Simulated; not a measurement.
# Cl4Nb2S4, PBE: a self-consistent calculation at fixed positions

Program: an electronic-structure code (development build), plane waves with its own PAW datasets. The cell is strained, with displaced atoms. It was generated, and needn't be a real material.

## Input

Lengths are in Å, energies in eV and positions fractional. Keys for the starting density, mixing and convergence are left out.

```yaml
crystal:
  lattice:
    - [5.974492, -0.09229, -0.005398]
    - [3.068768, -5.579922, -0.00701]
    - [2.294196, -0.040212, -6.490154]
  atoms:
    - { symbol: Cl, position: [0.44361, 0.580792, 0.260155] }
    - { symbol: Cl, position: [0.046557, 0.568467, 0.746052] }
    - { symbol: Cl, position: [0.508664, 0.461824, 0.804238] }
    - { symbol: Cl, position: [0.025241, 0.380743, 0.237601] }
    - { symbol: Nb, position: [0.110704, 0.729855, 0.995466] }
    - { symbol: Nb, position: [0.840683, 0.288908, 0.982786] }
    - { symbol: S, position: [0.869839, 0.996393, 0.311378] }
    - { symbol: S, position: [0.213883, 0.95504, 0.66318] }
    - { symbol: S, position: [0.691071, 0.038511, 0.114747] }
    - { symbol: S, position: [0.337114, 0.98349, 0.870339] }
kpoints:
  mp_grid: { grid: [4, 3, 3], shift: [0.5, 0.0, 0.0] }
magnetization:
  spin_polarized: false
scf:
  occupations: { method: fermi_dirac }
  lower_state_search: "off"
hamiltonian:
  pseudopotentials: { kind: paw }
  xc: pbe
basis:
  ecutwfc: 420
```

## Result

- Free energy: -17036.3319 eV per cell, -1703.6332 eV per atom (its zero depends on the PAW datasets)
- Energy extrapolated to zero smearing: -17036.3246 eV per cell
- Valence electrons: 78
- k-points at the start of the run: 18
- Spin: not polarised

Electrons near each atom are the smooth valence density's integral over a sphere (radii in Å: Cl 1.28, Nb 1.40, S 1.32). The spheres may overlap, only waves up to 11 Å⁻¹ are summed, and the values aren't ionic charges.

| Atom | Electrons |
|---|---|
| Cl 1 | 6.21 |
| Cl 2 | 6.33 |
| Cl 3 | 6.49 |
| Cl 4 | 6.21 |
| Nb 5 | 11.76 |
| Nb 6 | 11.60 |
| S 7 | 5.62 |
| S 8 | 5.65 |
| S 9 | 6.20 |
| S 10 | 5.76 |

Long-wave Fourier components of the smooth valence density, as the integral over the cell of the density times exp(-iG·r), in electrons:

| h k l | d, Å | Re | Im |
|---|---|---|---|
| 0 0 1 | 6.488 | 26.6 | 1.05 |
| 0 1 0 | 5.532 | -5.40 | 0.91 |
| 1 1 0 | 5.075 | 17.0 | 1.72 |
| 1 0 0 | 4.962 | 13.1 | -2.77 |
| 1 1 1 | 4.754 | 13.3 | 1.67 |
| 1 0 1 | 4.656 | 16.6 | 1.74 |
| 0 1 1 | 4.213 | -5.49 | -3.00 |
| 0 1 -1 | 4.206 | 0.57 | -0.19 |
| 1 1 -1 | 3.515 | 5.06 | 2.57 |
| 1 0 -1 | 3.479 | -0.96 | 3.97 |
| 0 0 2 | 3.244 | -3.33 | 3.54 |
| 1 1 2 | 3.208 | 8.16 | 4.69 |
| 1 0 2 | 3.176 | 6.89 | 2.33 |
| 1 2 0 | 3.125 | -13.1 | 0.81 |

This state isn't known to be the ground state.
